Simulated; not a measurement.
# Cr3Zn11, r2SCAN: a self-consistent calculation at fixed positions

Program: an electronic-structure code (development build), plane waves with its own PAW datasets. The cell is a crystal's, with a point defect. It was generated, and needn't be a real material.

## Input

Lengths are in Å, energies in eV and positions fractional. Keys for the starting density, mixing and convergence are left out.

```yaml
crystal:
  lattice:
    - [5.236383, -4.1e-05, -3.0e-05]
    - [2.61826, -8.839506, 0.000528]
    - [0.93291, 0.000306, -5.10422]
  atoms:
    - { symbol: Cr, position: [0.303772, 0.288269, 0.192411] }
    - { symbol: Cr, position: [0.545267, 0.712948, 0.198662] }
    - { symbol: Zn, position: [0.270622, 0.997034, 0.005161] }
    - { symbol: Cr, position: [0.809151, 0.995826, 0.834896] }
    - { symbol: Zn, position: [0.56966, 0.997343, 0.373588] }
    - { symbol: Zn, position: [0.791939, 0.239587, 0.113963] }
    - { symbol: Zn, position: [0.028128, 0.773705, 0.094842] }
    - { symbol: Zn, position: [0.43531, 0.265684, 0.634467] }
    - { symbol: Zn, position: [0.663161, 0.756058, 0.705507] }
    - { symbol: Zn, position: [0.02113, 0.150911, 0.528601] }
    - { symbol: Zn, position: [0.141184, 0.873134, 0.551288] }
    - { symbol: Zn, position: [0.857681, 0.473558, 0.450111] }
    - { symbol: Zn, position: [0.297277, 0.526452, 0.442887] }
    - { symbol: Zn, position: [0.977568, 0.478091, 0.933487] }
kpoints:
  mp_grid: { grid: [4, 2, 4], shift: [0.5, 0.0, 0.5] }
magnetization:
  spin_polarized: false
scf:
  occupations: { method: methfessel_paxton, width: 0.0723 }
  lower_state_search: "off"
hamiltonian:
  pseudopotentials: { kind: paw }
  xc: r2scan
basis:
  ecutwfc: 500
```

## Result

- Free energy: -46721.3923 eV per cell, -3337.2423 eV per atom (its zero depends on the PAW datasets)
- Energy extrapolated to zero smearing: -46721.3925 eV per cell
- Valence electrons: 174
- k-points at the start of the run: 16
- Spin: not polarised

Electrons near each atom are the smooth valence density's integral over a sphere (radii in Å: Cr 1.40, Zn 1.40). The spheres may overlap, only waves up to 11 Å⁻¹ are summed, and the values aren't ionic charges.

| Atom | Electrons |
|---|---|
| Cr 1 | 13.29 |
| Cr 2 | 13.12 |
| Zn 3 | 11.18 |
| Cr 4 | 13.45 |
| Zn 5 | 11.21 |
| Zn 6 | 11.26 |
| Zn 7 | 11.21 |
| Zn 8 | 11.25 |
| Zn 9 | 11.17 |
| Zn 10 | 11.43 |
| Zn 11 | 11.58 |
| Zn 12 | 11.25 |
| Zn 13 | 11.28 |
| Zn 14 | 11.18 |

Long-wave Fourier components of the smooth valence density, as its integral over the cell times exp(-iG·r), in electrons:

| h k l | d, Å | Re | Im |
|---|---|---|---|
| 0 1 0 | 8.839 | 12.5 | -1.96 |
| 0 0 1 | 5.104 | -6.35 | -12.4 |
| 1 1 0 | 4.946 | -11.0 | -0.28 |
| 1 0 0 | 4.945 | 6.70 | 0.46 |
| 0 1 -1 | 4.420 | 9.81 | -7.35 |
| 0 1 1 | 4.420 | 3.09 | 15.9 |
| 0 2 0 | 4.420 | -3.19 | 9.08 |
| 1 0 1 | 3.905 | -2.06 | 18.2 |
| 1 1 1 | 3.905 | -10.3 | 0.10 |
| 1 2 0 | 3.878 | 25.7 | 5.13 |
| 1 -1 0 | 3.878 | 3.89 | 4.19 |
| 0 2 -1 | 3.341 | -4.92 | -9.06 |
| 0 2 1 | 3.341 | -12.6 | 14.3 |
| 1 -1 1 | 3.312 | -5.33 | 3.58 |

This state isn't known to be the ground state.
